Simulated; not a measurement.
# Pr2Se6Yb2, r2SCAN: a self-consistent calculation at fixed positions

Program: an electronic-structure code (development build), plane waves with its own PAW datasets. The cell is strained, with displaced atoms. It was generated, and needn't be a real material.

## Input

Lengths are in Å, energies in eV and positions fractional. Keys for the starting density, mixing and convergence are left out.

```yaml
crystal:
  lattice:
    - [4.13846, 0.025914, 0.018775]
    - [2.027109, -6.498761, -0.0273]
    - [-0.046142, -0.055471, -10.252655]
  atoms:
    - { symbol: Pr, position: [0.667078, 0.453597, 0.757177] }
    - { symbol: Pr, position: [0.205046, 0.495112, 0.219355] }
    - { symbol: Se, position: [0.26761, 0.296297, 0.960051] }
    - { symbol: Se, position: [0.686346, 0.691905, 0.445197] }
    - { symbol: Se, position: [0.641281, 0.675605, 0.05222] }
    - { symbol: Se, position: [0.354524, 0.272219, 0.547408] }
    - { symbol: Yb, position: [0.963198, 0.994999, 0.047891] }
    - { symbol: Yb, position: [0.99397, 0.012853, 0.498527] }
    - { symbol: Se, position: [0.142128, 0.821237, 0.78293] }
    - { symbol: Se, position: [0.894467, 0.17452, 0.246873] }
kpoints:
  mp_grid: { grid: [5, 3, 2], shift: [0.5, 0.0, 0.5] }
magnetization:
  spin_polarized: false
scf:
  occupations: { method: fermi_dirac }
  lower_state_search: standard
hamiltonian:
  pseudopotentials: { kind: paw }
  xc: r2scan
basis:
  ecutwfc: 500
```

## Result

- Free energy: -74393.0318 eV per cell, -7439.3032 eV per atom (its zero depends on the PAW datasets)
- Energy extrapolated to zero smearing: -74392.5817 eV per cell
- Valence electrons: 170
- k-points at the start of the run: 15
- Spin: not polarised

Electrons near each atom are the smooth valence density's integral over a sphere (radii in Å: Pr 1.40, Se 1.40, Yb 1.40). The spheres may overlap, only waves up to 11 Å⁻¹ are summed, and the values aren't ionic charges.

| Atom | Electrons |
|---|---|
| Pr 1 | 10.25 |
| Pr 2 | 10.31 |
| Se 3 | 15.12 |
| Se 4 | 14.97 |
| Se 5 | 15.14 |
| Se 6 | 15.15 |
| Yb 7 | 22.15 |
| Yb 8 | 21.99 |
| Se 9 | 15.01 |
| Se 10 | 15.38 |

Long-wave Fourier components of the smooth valence density, as its integral over the cell times exp(-iG·r), in electrons:

| h k l | d, Å | Re | Im |
|---|---|---|---|
| 0 0 1 | 10.252 | 5.48 | -8.94 |
| 0 1 0 | 6.511 | 17.8 | -5.89 |
| 0 1 1 | 5.524 | -11.6 | -0.13 |
| 0 1 -1 | 5.469 | 1.46 | 8.61 |
| 0 0 2 | 5.126 | 38.4 | -9.56 |
| 0 1 2 | 4.049 | 18.6 | -7.06 |
| 0 1 -2 | 4.006 | 31.6 | 5.43 |
| 1 0 0 | 3.958 | 31.1 | 1.08 |
| 1 1 0 | 3.929 | 28.7 | -2.72 |
| 1 0 -1 | 3.707 | -14.5 | 7.85 |
| 1 0 1 | 3.678 | 22.2 | -15.3 |
| 1 1 -1 | 3.675 | 7.48 | -1.24 |
| 1 1 1 | 3.663 | -3.50 | 2.15 |
| 0 0 3 | 3.417 | -17.1 | -15.8 |

This state isn't known to be the ground state.
